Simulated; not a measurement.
# NiNaH3Ho2Ti2S2O5, r2SCAN: a self-consistent calculation at fixed positions

Program: an electronic-structure code (development build), plane waves with its own PAW datasets. The cell is a stack of two films. It was generated, and needn't be a real material.

## Input

Lengths are in Å, energies in eV and positions fractional. Keys for the starting density, mixing and convergence are left out.

```yaml
crystal:
  lattice:
    - [3.626032, 0.039114, 0.006919]
    - [0.039114, 3.564968, 0.040521]
    - [0.030909, 0.181002, 16.111983]
  atoms:
    - { symbol: Ni, position: [0.796321, 0.100009, 0.139517] }
    - { symbol: Na, position: [0.306949, 0.571211, 0.046589] }
    - { symbol: H, position: [0.801174, 0.57466, 0.14092] }
    - { symbol: H, position: [0.784073, 0.08259, 0.052578] }
    - { symbol: H, position: [0.301199, 0.095049, 0.144828] }
    - { symbol: Ho, position: [0.020149, 0.339724, 0.411334] }
    - { symbol: Ho, position: [0.497706, 0.808823, 0.671324] }
    - { symbol: Ti, position: [0.017969, 0.343431, 0.811461] }
    - { symbol: Ti, position: [0.483761, 0.838589, 0.275223] }
    - { symbol: S, position: [0.982505, 0.326783, 0.613128] }
    - { symbol: S, position: [0.513121, 0.843468, 0.46528] }
    - { symbol: O, position: [0.511521, 0.348243, 0.780696] }
    - { symbol: O, position: [0.973632, 0.815643, 0.780758] }
    - { symbol: O, position: [0.001206, 0.834029, 0.305612] }
    - { symbol: O, position: [0.503321, 0.311491, 0.30501] }
    - { symbol: O, position: [0.025746, 0.335965, 0.928896] }
kpoints:
  mp_grid: { grid: [5, 5, 2], shift: [0.0, 0.0, 0.0] }
magnetization:
  spin_polarized: false
scf:
  occupations: { method: fermi_dirac }
  lower_state_search: standard
hamiltonian:
  pseudopotentials: { kind: paw }
  xc: r2scan
basis:
  ecutwfc: 500
```

## Result

- Free energy: -39717.2062 eV per cell, -2482.3254 eV per atom (its zero depends on the PAW datasets)
- Energy extrapolated to zero smearing: -39716.7981 eV per cell
- Valence electrons: 138
- k-points at the start of the run: 26
- Spin: not polarised

Electrons near each atom are the smooth valence density's integral over a sphere (radii in Å: Ni 1.38, Na 1.40, H 0.66, Ho 1.40, Ti 1.40, S 1.32, O 0.95). The spheres may overlap, only waves up to 11 Å⁻¹ are summed, and the values aren't ionic charges.

| Atom | Electrons |
|---|---|
| Ni 1 | 17.89 |
| Na 2 | 8.31 |
| H 3 | 0.65 |
| H 4 | 0.71 |
| H 5 | 0.64 |
| Ho 6 | 18.96 |
| Ho 7 | 18.88 |
| Ti 8 | 12.48 |
| Ti 9 | 12.19 |
| S 10 | 5.48 |
| S 11 | 5.50 |
| O 12 | 5.82 |
| O 13 | 5.85 |
| O 14 | 5.83 |
| O 15 | 5.86 |
| O 16 | 5.53 |

Long-wave Fourier components of the smooth valence density, as its integral over the cell times exp(-iG·r), in electrons:

| h k l | d, Å | Re | Im |
|---|---|---|---|
| 0 0 1 | 16.109 | -9.12 | -5.88 |
| 0 0 2 | 8.054 | -26.2 | 1.61 |
| 0 0 3 | 5.370 | 8.22 | -27.1 |
| 0 0 4 | 4.027 | -14.6 | 1.61 |
| 1 0 0 | 3.625 | 6.65 | 5.40 |
| 0 1 0 | 3.564 | 0.68 | -8.84 |
| 1 0 1 | 3.539 | 11.6 | 0.53 |
| 1 0 -1 | 3.534 | -3.00 | 6.95 |
| 0 1 1 | 3.496 | -7.69 | -17.2 |
| 0 1 -1 | 3.463 | 8.79 | 4.17 |
| 1 0 2 | 3.310 | 27.0 | 16.3 |
| 1 0 -2 | 3.302 | 1.10 | -32.0 |
| 0 1 2 | 3.286 | 3.26 | -32.0 |
| 0 1 -2 | 3.232 | -30.3 | 9.24 |

This state isn't known to be the ground state.
